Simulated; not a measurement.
# Pr3SnF, r2SCAN with spin-orbit coupling: a self-consistent calculation at fixed positions

Program: an electronic-structure code (development build), plane waves with its own PAW datasets. The cell is a known structure type with other elements put in, at an estimated volume. It was generated, and needn't be a real material.

## Input

Lengths are in Å, energies in eV and positions fractional. Keys for the starting density, mixing and convergence are left out.

```yaml
crystal:
  lattice:
    - [4.958338, 0.0, 0.0]
    - [0.0, 4.958338, 0.0]
    - [0.0, 0.0, 4.958338]
  atoms:
    - { symbol: Pr, position: [0.0, 0.5, 0.5], spin: 2, spin_axis: [0.0, 0.0, 1.0] }
    - { symbol: Pr, position: [0.5, 0.0, 0.5], spin: 2, spin_axis: [0.0, 0.0, 1.0] }
    - { symbol: Pr, position: [0.5, 0.5, 0.0], spin: 2, spin_axis: [0.0, 0.0, 1.0] }
    - { symbol: Sn, position: [0.0, 0.0, 0.0] }
    - { symbol: F, position: [0.5, 0.5, 0.5] }
kpoints:
  mp_grid: { grid: [4, 4, 4], shift: [0.0, 0.0, 0.0] }
magnetization:
  noncollinear: true
  spin_orbit: true
scf:
  occupations: { method: fermi_dirac }
hamiltonian:
  pseudopotentials: { kind: paw_fr }
  xc: r2scan
basis:
  ecutwfc: 500
```

## Result

- Free energy: -27643.0721 eV per cell, -5528.6144 eV per atom (its zero depends on the PAW datasets)
- Energy extrapolated to zero smearing: -27642.9094 eV per cell
- Valence electrons: 60
- k-points at the start of the run: 18
- Spin: spinor wavefunctions
- Total spin moment of the cell: about (0.0, 0.0, 9.3) μB

Electrons near each atom are the smooth valence density's integral over a sphere (radii in Å: Pr 1.40, Sn 1.40, F 0.96). The spheres may overlap, only waves up to 11 Å⁻¹ are summed, and the values aren't ionic charges. The spin moments are the program's own, under a smooth weight round each atom that overlaps its neighbours', so an atom can show some of a neighbour's spin and they needn't add up to the total.

| Atom | Electrons | Spin moment (x, y, z), μB |
|---|---|---|
| Pr 1 | 10.60 | 0.00, 0.00, 2.38 |
| Pr 2 | 10.60 | 0.00, 0.00, 2.38 |
| Pr 3 | 10.61 | 0.00, 0.00, 2.38 |
| Sn 4 | 12.32 | 0.00, 0.00, -0.06 |
| F 5 | 6.81 | 0.00, 0.00, 0.21 |

Long-wave Fourier components of the smooth valence density, as its integral over the cell times exp(-iG·r), in electrons:

| h k l | d, Å | Re | Im |
|---|---|---|---|
| 0 0 1 | 4.958 | -4.12 | 0.00 |
| 0 1 0 | 4.958 | -4.16 | 0.00 |
| 1 0 0 | 4.958 | -4.16 | 0.00 |
| 0 1 1 | 3.506 | 8.12 | 0.00 |
| 0 1 -1 | 3.506 | 8.12 | 0.00 |
| 1 0 1 | 3.506 | 8.12 | 0.00 |
| 1 0 -1 | 3.506 | 8.12 | 0.00 |
| 1 1 0 | 3.506 | 8.10 | 0.00 |
| 1 -1 0 | 3.506 | 8.10 | 0.00 |
| 1 1 1 | 2.863 | 18.4 | 0.00 |
| 1 1 -1 | 2.863 | 18.4 | 0.00 |
| 1 -1 1 | 2.863 | 18.4 | 0.00 |
| 1 -1 -1 | 2.863 | 18.4 | 0.00 |
| 0 0 2 | 2.479 | 24.0 | 0.00 |

A later search on this cell and these settings reached a lower state, so the state above isn't the ground state. An open f shell has many self-consistent states, and a run often ends in a higher one.
